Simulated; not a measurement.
# Sb4Se4Br4, LDA: a self-consistent calculation at fixed positions

Program: an electronic-structure code (development build), plane waves with its own PAW datasets. The cell is a known structure type with other elements put in, at an estimated volume. It was generated, and needn't be a real material.

## Input

Lengths are in Å, energies in eV and positions fractional. Keys for the starting density, mixing and convergence are left out.

```yaml
crystal:
  lattice:
    - [8.40253, 0.0, 0.0]
    - [0.0, 3.986806, 0.0]
    - [0.0, 0.0, 10.058306]
  atoms:
    - { symbol: Sb, position: [0.1183, 0.25, 0.1285] }
    - { symbol: Sb, position: [0.3817, 0.75, 0.6285] }
    - { symbol: Sb, position: [0.6183, 0.25, 0.3715] }
    - { symbol: Sb, position: [0.8817, 0.75, 0.8715] }
    - { symbol: Se, position: [0.8346, 0.25, 0.0482] }
    - { symbol: Se, position: [0.6654, 0.75, 0.5482] }
    - { symbol: Se, position: [0.3346, 0.25, 0.4518] }
    - { symbol: Se, position: [0.1654, 0.75, 0.9518] }
    - { symbol: Br, position: [0.5156, 0.25, 0.8265] }
    - { symbol: Br, position: [0.9844, 0.75, 0.3265] }
    - { symbol: Br, position: [0.0156, 0.25, 0.6735] }
    - { symbol: Br, position: [0.4844, 0.75, 0.1735] }
kpoints:
  mp_grid: { grid: [2, 5, 2], shift: [0.0, 0.5, 0.5] }
magnetization:
  spin_polarized: false
scf:
  occupations: { method: fermi_dirac }
  lower_state_search: "off"
hamiltonian:
  pseudopotentials: { kind: paw }
  xc: lda
basis:
  ecutwfc: 420
```

## Result

- Free energy: -57656.3339 eV per cell, -4804.6945 eV per atom (its zero depends on the PAW datasets)
- Energy extrapolated to zero smearing: -57656.3338 eV per cell
- Valence electrons: 152
- k-points at the start of the run: 6
- Spin: not polarised

Electrons near each atom are the smooth valence density's integral over a sphere (radii in Å: Sb 1.40, Se 1.40, Br 1.40). The spheres may overlap, only waves up to 11 Å⁻¹ are summed, and the values aren't ionic charges.

| Atom | Electrons |
|---|---|
| Sb 1 | 13.01 |
| Sb 2 | 13.01 |
| Sb 3 | 13.01 |
| Sb 4 | 13.01 |
| Se 5 | 15.05 |
| Se 6 | 15.05 |
| Se 7 | 15.05 |
| Se 8 | 15.05 |
| Br 9 | 5.99 |
| Br 10 | 5.99 |
| Br 11 | 5.99 |
| Br 12 | 5.99 |

Long-wave Fourier components of the smooth valence density, as its integral over the cell times exp(-iG·r), in electrons:

| h k l | d, Å | Re | Im |
|---|---|---|---|
| 1 0 1 | 6.449 | 43.6 | 0.00 |
| 1 0 -1 | 6.449 | 43.6 | 0.00 |
| 0 0 2 | 5.029 | 31.1 | 0.00 |
| 1 0 2 | 4.315 | -5.90 | 0.00 |
| 1 0 -2 | 4.315 | 5.90 | 0.00 |
| 2 0 0 | 4.201 | -3.77 | 0.00 |
| 2 0 1 | 3.877 | -14.4 | 0.00 |
| 2 0 -1 | 3.877 | 14.4 | 0.00 |
| 0 1 1 | 3.706 | -30.2 | 0.00 |
| 0 1 -1 | 3.706 | 30.2 | 0.00 |
| 1 1 1 | 3.391 | 21.0 | 0.00 |
| 1 1 -1 | 3.391 | 21.0 | 0.00 |
| 1 -1 1 | 3.391 | -21.0 | 0.00 |
| 1 -1 -1 | 3.391 | -21.0 | 0.00 |

This state isn't known to be the ground state.
